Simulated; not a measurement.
# Sn5Gd2, r2SCAN: a self-consistent calculation at fixed positions

Program: an electronic-structure code (development build), plane waves with its own PAW datasets. The cell is a crystal's, with a point defect. It was generated, and needn't be a real material.

## Input

Lengths are in Å, energies in eV and positions fractional. Keys for the starting density, mixing and convergence are left out.

```yaml
crystal:
  lattice:
    - [-4.453774, 0.00474, -0.015489]
    - [0.004793, -4.529387, 0.055682]
    - [0.036803, 2.125334, 11.064484]
  atoms:
    - { symbol: Sn, position: [0.984004, 0.280885, 0.530784] }
    - { symbol: Gd, position: [0.501563, 0.766832, 0.551023] }
    - { symbol: Sn, position: [0.488738, 0.166044, 0.313501] }
    - { symbol: Gd, position: [0.988077, 0.986732, 0.994323] }
    - { symbol: Sn, position: [0.007, 0.637689, 0.270106] }
    - { symbol: Sn, position: [0.503388, 0.544528, 0.081867] }
    - { symbol: Sn, position: [0.988632, 0.392079, 0.785528] }
kpoints:
  mp_grid: { grid: [4, 4, 2], shift: [0.0, 0.5, 0.0] }
magnetization:
  spin_polarized: false
scf:
  occupations: { method: fermi_dirac }
  lower_state_search: standard
hamiltonian:
  pseudopotentials: { kind: paw }
  xc: r2scan
basis:
  ecutwfc: 500
```

## Result

- Free energy: -48871.3290 eV per cell, -6981.6184 eV per atom (its zero depends on the PAW datasets)
- Energy extrapolated to zero smearing: -48871.1931 eV per cell
- Valence electrons: 106
- k-points at the start of the run: 16
- Spin: not polarised

Electrons near each atom are the smooth valence density's integral over a sphere (radii in Å: Sn 1.40, Gd 1.40). The spheres may overlap, only waves up to 11 Å⁻¹ are summed, and the values aren't ionic charges.

| Atom | Electrons |
|---|---|
| Sn 1 | 12.36 |
| Gd 2 | 15.79 |
| Sn 3 | 12.14 |
| Gd 4 | 15.78 |
| Sn 5 | 12.18 |
| Sn 6 | 12.24 |
| Sn 7 | 12.16 |

Long-wave Fourier components of the smooth valence density, as its integral over the cell times exp(-iG·r), in electrons:

| h k l | d, Å | Re | Im |
|---|---|---|---|
| 0 0 1 | 11.090 | -4.53 | -10.5 |
| 0 0 2 | 5.545 | 13.7 | -5.96 |
| 0 1 0 | 4.459 | -7.21 | -0.69 |
| 1 0 0 | 4.454 | 10.7 | 2.01 |
| 0 1 -1 | 4.415 | -3.04 | 2.86 |
| 1 0 -1 | 4.143 | 13.3 | -12.1 |
| 1 0 1 | 4.123 | 9.32 | 13.1 |
| 0 1 1 | 3.905 | 6.97 | 1.47 |
| 0 1 -2 | 3.820 | 3.52 | 0.22 |
| 0 0 3 | 3.696 | 3.78 | 11.9 |
| 1 0 -2 | 3.484 | -5.58 | -9.81 |
| 1 0 2 | 3.461 | -3.92 | 14.1 |
| 0 1 2 | 3.209 | 25.9 | 13.4 |
| 1 -1 0 | 3.156 | -0.86 | 12.0 |

This state isn't known to be the ground state.
